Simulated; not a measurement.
# Cs3Se2O8H, r2SCAN: a self-consistent calculation at fixed positions

Program: an electronic-structure code (development build), plane waves with its own PAW datasets. The cell is strained, with displaced atoms. It was generated, and needn't be a real material.

## Input

Lengths are in Å, energies in eV and positions fractional. Keys for the starting density, mixing and convergence are left out.

```yaml
crystal:
  lattice:
    - [5.504203, 3.128213, -0.044484]
    - [5.570007, -3.240523, -0.006221]
    - [3.303997, 0.013646, -7.927944]
  atoms:
    - { symbol: Cs, position: [0.994882, 0.991511, 0.999689] }
    - { symbol: Cs, position: [0.204903, 0.194144, 0.390829] }
    - { symbol: Cs, position: [0.801963, 0.80329, 0.60488] }
    - { symbol: Se, position: [0.418468, 0.427365, 0.769318] }
    - { symbol: Se, position: [0.576964, 0.574787, 0.237127] }
    - { symbol: O, position: [0.695028, 0.277991, 0.315585] }
    - { symbol: O, position: [0.720697, 0.303523, 0.688991] }
    - { symbol: O, position: [0.299331, 0.724025, 0.69045] }
    - { symbol: O, position: [0.277389, 0.69164, 0.313149] }
    - { symbol: O, position: [0.398958, 0.377467, 0.977111] }
    - { symbol: O, position: [0.61167, 0.61315, 0.017424] }
    - { symbol: O, position: [0.290363, 0.278261, 0.739122] }
    - { symbol: O, position: [0.704672, 0.716898, 0.263949] }
    - { symbol: H, position: [0.494783, 0.503311, 0.996285] }
kpoints:
  mp_grid: { grid: [4, 4, 3], shift: [0.0, 0.5, 0.0] }
magnetization:
  spin_polarized: false
scf:
  occupations: { method: fermi_dirac, width: 0.0239 }
  lower_state_search: "off"
hamiltonian:
  pseudopotentials: { kind: paw }
  xc: r2scan
basis:
  ecutwfc: 500
```

## Result

- Free energy: -32576.8133 eV per cell, -2326.9152 eV per atom (its zero depends on the PAW datasets)
- Energy extrapolated to zero smearing: -32576.8133 eV per cell
- Valence electrons: 108
- k-points at the start of the run: 24
- Spin: not polarised

Electrons near each atom are the smooth valence density's integral over a sphere (radii in Å: Cs 1.40, Se 1.40, O 0.95, H 0.66). The spheres may overlap, only waves up to 11 Å⁻¹ are summed, and the values aren't ionic charges.

| Atom | Electrons |
|---|---|
| Cs 1 | 6.69 |
| Cs 2 | 6.68 |
| Cs 3 | 6.68 |
| Se 4 | 18.13 |
| Se 5 | 18.16 |
| O 6 | 5.78 |
| O 7 | 5.79 |
| O 8 | 5.77 |
| O 9 | 5.82 |
| O 10 | 5.82 |
| O 11 | 5.71 |
| O 12 | 5.76 |
| O 13 | 5.84 |
| H 14 | 0.64 |

Long-wave Fourier components of the smooth valence density, as its integral over the cell times exp(-iG·r), in electrons:

| h k l | d, Å | Re | Im |
|---|---|---|---|
| 0 0 1 | 7.912 | 1.32 | 0.17 |
| 0 1 0 | 5.459 | -30.8 | 0.19 |
| 1 0 0 | 5.345 | -32.0 | -0.05 |
| 1 1 1 | 5.335 | -19.4 | 0.66 |
| 1 1 0 | 5.100 | 26.3 | 0.79 |
| 0 1 1 | 4.977 | 10.3 | -0.07 |
| 1 0 1 | 4.947 | 10.5 | 0.36 |
| 0 1 -1 | 4.128 | -21.9 | -0.29 |
| 1 0 -1 | 4.046 | -22.5 | -0.41 |
| 1 1 2 | 3.960 | -16.4 | 1.29 |
| 0 0 2 | 3.956 | -31.3 | 1.97 |
| 1 1 -1 | 3.684 | 31.0 | 0.52 |
| 1 0 2 | 3.566 | 32.4 | -0.40 |
| 0 1 2 | 3.555 | 32.6 | -1.23 |

This state isn't known to be the ground state.
